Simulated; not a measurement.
# Ni4As4Y3C3, r2SCAN: a self-consistent calculation at fixed positions

Program: an electronic-structure code (development build), plane waves with its own PAW datasets. The cell is a slab in vacuum. It was generated, and needn't be a real material.

## Input

Lengths are in Å, energies in eV and positions fractional. Keys for the starting density, mixing and convergence are left out.

```yaml
crystal:
  lattice:
    - [14.076977, 0.0, 0.0]
    - [-0.524767, 4.028027, 0.0]
    - [0.0, 0.0, 16.86524]
  atoms:
    - { symbol: Ni, position: [0.826801, 0.837738, 0.209679] }
    - { symbol: Ni, position: [0.808054, 0.37669, 0.085911] }
    - { symbol: Ni, position: [0.218495, 0.064143, 0.157595] }
    - { symbol: Ni, position: [0.214834, 0.592001, 0.029983] }
    - { symbol: As, position: [0.718398, 0.843242, 0.099643] }
    - { symbol: As, position: [0.295513, 0.145557, 0.01964] }
    - { symbol: As, position: [0.908099, 0.405638, 0.194542] }
    - { symbol: As, position: [0.134756, 0.484917, 0.159721] }
    - { symbol: "Y", position: [0.017732, 0.005232, 0.059216] }
    - { symbol: C, position: [0.603067, 0.779219, 0.110859] }
    - { symbol: C, position: [0.407599, 0.203021, 0.010896] }
    - { symbol: C, position: [0.020869, 0.457531, 0.177117] }
    - { symbol: "Y", position: [0.424542, 0.665524, 0.141946] }
    - { symbol: "Y", position: [0.637996, 0.24097, 0.226466] }
kpoints:
  mp_grid: { grid: [2, 5, 1], shift: [0.5, 0.5, 0.0] }
magnetization:
  spin_polarized: false
scf:
  occupations: { method: fermi_dirac }
  lower_state_search: "off"
hamiltonian:
  pseudopotentials: { kind: paw }
  xc: r2scan
basis:
  ecutwfc: 500
```

## Result

- Free energy: -55159.4605 eV per cell, -3939.9615 eV per atom (its zero depends on the PAW datasets)
- Energy extrapolated to zero smearing: -55159.2922 eV per cell
- Valence electrons: 177
- k-points at the start of the run: 5
- Spin: not polarised

Electrons near each atom are the smooth valence density's integral over a sphere (radii in Å: Ni 1.38, As 1.40, Y 1.40, C 1.06). The spheres may overlap, only waves up to 11 Å⁻¹ are summed, and the values aren't ionic charges.

| Atom | Electrons |
|---|---|
| Ni 1 | 17.66 |
| Ni 2 | 17.59 |
| Ni 3 | 17.59 |
| Ni 4 | 17.59 |
| As 5 | 14.93 |
| As 6 | 15.04 |
| As 7 | 15.05 |
| As 8 | 15.03 |
| Y 9 | 8.64 |
| C 10 | 3.94 |
| C 11 | 3.92 |
| C 12 | 4.60 |
| Y 13 | 8.59 |
| Y 14 | 8.66 |

Long-wave Fourier components of the smooth valence density, as its integral over the cell times exp(-iG·r), in electrons:

| h k l | d, Å | Re | Im |
|---|---|---|---|
| 0 0 1 | 16.865 | 114 | -110 |
| 1 0 0 | 13.959 | 28.6 | -3.37 |
| 1 0 1 | 10.754 | 29.9 | -40.5 |
| 1 0 -1 | 10.754 | -0.65 | 6.55 |
| 0 0 2 | 8.433 | 1.51 | -111 |
| 1 0 2 | 7.218 | -7.14 | -54.2 |
| 1 0 -2 | 7.218 | -15.0 | -10.6 |
| 2 0 0 | 6.979 | -54.9 | 7.81 |
| 2 0 1 | 6.449 | -38.2 | 30.8 |
| 2 0 -1 | 6.449 | -46.1 | -23.0 |
| 0 0 3 | 5.622 | -39.9 | -35.4 |
| 2 0 2 | 5.377 | -17.5 | 32.1 |
| 2 0 -2 | 5.377 | -17.1 | -34.2 |
| 1 0 3 | 5.215 | -28.9 | -22.5 |

This state isn't known to be the ground state.
